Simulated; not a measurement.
# Ba2In4Ir2, PBE: a self-consistent calculation at fixed positions

Program: an electronic-structure code (development build), plane waves with its own PAW datasets. The cell matches entry 7222797 of the Crystallography Open Database, at 1.048 times its volume per atom.

## Input

Lengths are in Å, energies in eV and positions fractional. Keys for the starting density, mixing and convergence are left out.

```yaml
crystal:
  lattice:
    - [4.502482, 0.0, 0.0]
    - [2.251241, -5.846727, 0.0]
    - [0.0, 0.0, -8.186332]
  atoms:
    - { symbol: Ba, position: [0.05421, 0.89158, 0.75] }
    - { symbol: Ba, position: [0.94579, 0.10842, 0.25] }
    - { symbol: In, position: [0.33619, 0.32762, 0.94503] }
    - { symbol: In, position: [0.66381, 0.67238, 0.44503] }
    - { symbol: In, position: [0.66381, 0.67238, 0.05497] }
    - { symbol: In, position: [0.33619, 0.32762, 0.55497] }
    - { symbol: Ir, position: [0.78136, 0.43728, 0.75] }
    - { symbol: Ir, position: [0.21864, 0.56272, 0.25] }
kpoints:
  mp_grid: { grid: [4, 3, 3], shift: [0.0, 0.0, 0.5] }
magnetization:
  spin_polarized: false
scf:
  occupations: { method: fermi_dirac }
  lower_state_search: "off"
hamiltonian:
  pseudopotentials: { kind: paw }
  xc: pbe
basis:
  ecutwfc: 420
```

## Result

- Free energy: -58164.1948 eV per cell, -7270.5243 eV per atom (its zero depends on the PAW datasets)
- Energy extrapolated to zero smearing: -58164.1252 eV per cell
- Valence electrons: 106
- k-points at the start of the run: 14
- Spin: not polarised

Electrons near each atom are the smooth valence density's integral over a sphere (radii in Å: Ba 1.40, In 1.40, Ir 1.40). The spheres may overlap, only waves up to 11 Å⁻¹ are summed, and the values aren't ionic charges.

| Atom | Electrons |
|---|---|
| Ba 1 | 7.40 |
| Ba 2 | 7.40 |
| In 3 | 11.50 |
| In 4 | 11.50 |
| In 5 | 11.50 |
| In 6 | 11.50 |
| Ir 7 | 15.89 |
| Ir 8 | 15.89 |

Long-wave Fourier components of the smooth valence density, as its integral over the cell times exp(-iG·r), in electrons:

| h k l | d, Å | Re | Im |
|---|---|---|---|
| 0 1 0 | 5.847 | -36.7 | 0.00 |
| 0 1 1 | 4.758 | 14.9 | 0.00 |
| 0 1 -1 | 4.758 | -14.9 | 0.00 |
| 1 0 0 | 4.202 | -4.42 | 0.00 |
| 1 1 0 | 4.202 | -4.41 | 0.00 |
| 0 0 2 | 4.093 | -7.03 | 0.00 |
| 1 0 1 | 3.738 | -10.0 | 0.00 |
| 1 0 -1 | 3.738 | 10.0 | 0.00 |
| 1 1 1 | 3.738 | 10.0 | 0.00 |
| 1 1 -1 | 3.738 | -10.0 | 0.00 |
| 0 1 2 | 3.353 | 2.14 | 0.00 |
| 0 1 -2 | 3.353 | 2.14 | 0.00 |
| 1 2 0 | 2.947 | 22.1 | 0.00 |
| 1 -1 0 | 2.947 | 22.1 | 0.00 |

This state isn't known to be the ground state.
